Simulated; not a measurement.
# CdPtC6N6, r2SCAN: a self-consistent calculation at fixed positions

Program: an electronic-structure code (development build), plane waves with its own PAW datasets. The cell is strained, with displaced atoms. It was generated, and needn't be a real material.

## Input

Lengths are in Å, energies in eV and positions fractional. Keys for the starting density, mixing and convergence are left out.

```yaml
crystal:
  lattice:
    - [-0.00360976, 5.36128255, 5.38543383]
    - [5.38466285, -0.02274258, 5.40456666]
    - [5.3540686, 5.34982112, 0.00785167]
  atoms:
    - { symbol: Cd, position: [0.51429744, 0.48962428, 0.49834606] }
    - { symbol: Pt, position: [0.01733236, 0.9911253, 0.99477735] }
    - { symbol: C, position: [0.18646901, 0.18221438, 0.82131578] }
    - { symbol: C, position: [0.81693306, 0.81222436, 0.18267438] }
    - { symbol: C, position: [0.81895311, 0.1892513, 0.19001406] }
    - { symbol: C, position: [0.18313512, 0.81692423, 0.80294966] }
    - { symbol: C, position: [0.18896067, 0.81137412, 0.18890229] }
    - { symbol: C, position: [0.8136911, 0.18085164, 0.8091095] }
    - { symbol: "N", position: [0.29616863, 0.28724095, 0.69882079] }
    - { symbol: "N", position: [0.71059707, 0.71347654, 0.27966808] }
    - { symbol: "N", position: [0.69642701, 0.28658339, 0.28809445] }
    - { symbol: "N", position: [0.27173417, 0.72069634, 0.72182752] }
    - { symbol: "N", position: [0.27566161, 0.72406026, 0.27888679] }
    - { symbol: "N", position: [0.71959265, 0.28527549, 0.71901408] }
kpoints:
  mp_grid: { grid: [3, 3, 3], shift: [0.5, 0.5, 0.0] }
magnetization:
  spin_polarized: false
scf:
  occupations: { method: fermi_dirac }
  lower_state_search: "off"
hamiltonian:
  pseudopotentials: { kind: paw }
  xc: r2scan
basis:
  ecutwfc: 500
```

## Result

- Free energy: -24608.6300 eV per cell, -1757.7593 eV per atom (its zero depends on the PAW datasets)
- Energy extrapolated to zero smearing: -24608.6300 eV per cell
- Valence electrons: 92
- k-points at the start of the run: 14
- Spin: not polarised

Electrons near each atom are the smooth valence density's integral over a sphere (radii in Å: Cd 1.40, Pt 1.40, C 1.06, N 1.02). The spheres may overlap, only waves up to 11 Å⁻¹ are summed, and the values aren't ionic charges.

| Atom | Electrons |
|---|---|
| Cd 1 | 18.67 |
| Pt 2 | 17.82 |
| C 3 | 4.72 |
| C 4 | 4.87 |
| C 5 | 5.00 |
| C 6 | 5.63 |
| C 7 | 5.67 |
| C 8 | 5.35 |
| N 9 | 5.33 |
| N 10 | 5.47 |
| N 11 | 5.59 |
| N 12 | 5.90 |
| N 13 | 5.92 |
| N 14 | 5.80 |

Long-wave Fourier components of the smooth valence density, as its integral over the cell times exp(-iG·r), in electrons:

| h k l | d, Å | Re | Im |
|---|---|---|---|
| 0 1 0 | 6.236 | 0.20 | -0.06 |
| 1 0 0 | 6.207 | -0.23 | -0.44 |
| 1 1 1 | 6.201 | -0.43 | -0.20 |
| 0 0 1 | 6.189 | -0.32 | 0.26 |
| 1 1 0 | 5.391 | 51.0 | -0.56 |
| 0 1 1 | 5.371 | 50.2 | 3.66 |
| 1 0 1 | 5.367 | 50.0 | -1.66 |
| 1 2 1 | 3.814 | 19.3 | 0.77 |
| 1 -1 0 | 3.808 | 19.0 | -5.91 |
| 0 1 -1 | 3.807 | 19.7 | 1.55 |
| 2 1 1 | 3.800 | 19.0 | -2.34 |
| 1 0 -1 | 3.796 | 19.9 | -3.58 |
| 1 1 2 | 3.784 | 18.2 | 0.60 |
| 1 2 0 | 3.257 | -1.29 | -0.68 |

This state isn't known to be the ground state.
